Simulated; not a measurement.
# Cl2B6Ca4, r2SCAN: a self-consistent calculation at fixed positions

Program: an electronic-structure code (development build), plane waves with its own PAW datasets. The cell is a known structure type with other elements put in, at an estimated volume, with no exact symmetry. It was generated, and needn't be a real material.

## Input

Lengths are in Å, energies in eV and positions fractional. Keys for the starting density, mixing and convergence are left out.

```yaml
crystal:
  lattice:
    - [3.72631136, -0.02087123, 0.00565862]
    - [-1.88123018, 3.23014834, -0.01004818]
    - [0.02238186, -0.03297235, 14.68861612]
  atoms:
    - { symbol: Cl, position: [0.006416, 0.027475, 0.503146] }
    - { symbol: Cl, position: [0.019366, 0.011868, 0.996994] }
    - { symbol: B, position: [0.64971, 0.816075, 0.251478] }
    - { symbol: B, position: [0.826874, 0.678307, 0.75015] }
    - { symbol: B, position: [0.167105, 0.849885, 0.249781] }
    - { symbol: B, position: [0.300908, 0.163478, 0.752828] }
    - { symbol: B, position: [0.170256, 0.340691, 0.246687] }
    - { symbol: B, position: [0.854383, 0.14896, 0.751384] }
    - { symbol: Ca, position: [0.654057, 0.341723, 0.371687] }
    - { symbol: Ca, position: [0.301622, 0.635718, 0.873324] }
    - { symbol: Ca, position: [0.68652, 0.342837, 0.132075] }
    - { symbol: Ca, position: [0.339315, 0.680343, 0.629511] }
kpoints:
  mp_grid: { grid: [6, 6, 2], shift: [0.0, 0.0, 0.5] }
magnetization:
  spin_polarized: false
scf:
  occupations: { method: gaussian, width: 0.0129 }
  lower_state_search: "off"
hamiltonian:
  pseudopotentials: { kind: paw }
  xc: r2scan
basis:
  ecutwfc: 500
```

## Result

- Free energy: -10399.8470 eV per cell, -866.6539 eV per atom (its zero depends on the PAW datasets)
- Energy extrapolated to zero smearing: -10399.8468 eV per cell
- Valence electrons: 72
- k-points at the start of the run: 36
- Spin: not polarised

Electrons near each atom are the smooth valence density's integral over a sphere (radii in Å: Cl 1.28, B 1.15, Ca 1.40). The spheres may overlap, only waves up to 11 Å⁻¹ are summed, and the values aren't ionic charges.

| Atom | Electrons |
|---|---|
| Cl 1 | 6.31 |
| Cl 2 | 6.31 |
| B 3 | 3.09 |
| B 4 | 3.11 |
| B 5 | 3.07 |
| B 6 | 3.16 |
| B 7 | 3.09 |
| B 8 | 3.18 |
| Ca 9 | 8.71 |
| Ca 10 | 8.73 |
| Ca 11 | 8.76 |
| Ca 12 | 8.71 |

Long-wave Fourier components of the smooth valence density, as its integral over the cell times exp(-iG·r), in electrons:

| h k l | d, Å | Re | Im |
|---|---|---|---|
| 0 0 1 | 14.688 | 0.08 | 0.08 |
| 0 0 2 | 7.344 | -5.71 | 0.10 |
| 0 0 3 | 4.896 | -0.35 | 1.12 |
| 0 0 4 | 3.672 | -6.48 | 0.98 |
| 1 -1 0 | 3.241 | -1.67 | 0.39 |
| 0 1 0 | 3.220 | -3.62 | -0.89 |
| 1 0 0 | 3.209 | -1.32 | -1.26 |
| 1 -1 1 | 3.168 | -13.3 | 0.33 |
| 1 -1 -1 | 3.162 | 12.3 | -0.43 |
| 0 1 -1 | 3.148 | 10.9 | -0.82 |
| 0 1 1 | 3.142 | -12.7 | 0.44 |
| 1 0 1 | 3.136 | 14.3 | 0.67 |
| 1 0 -1 | 3.135 | -11.1 | -1.79 |
| 1 -1 2 | 2.970 | 5.86 | 1.40 |

This state isn't known to be the ground state.
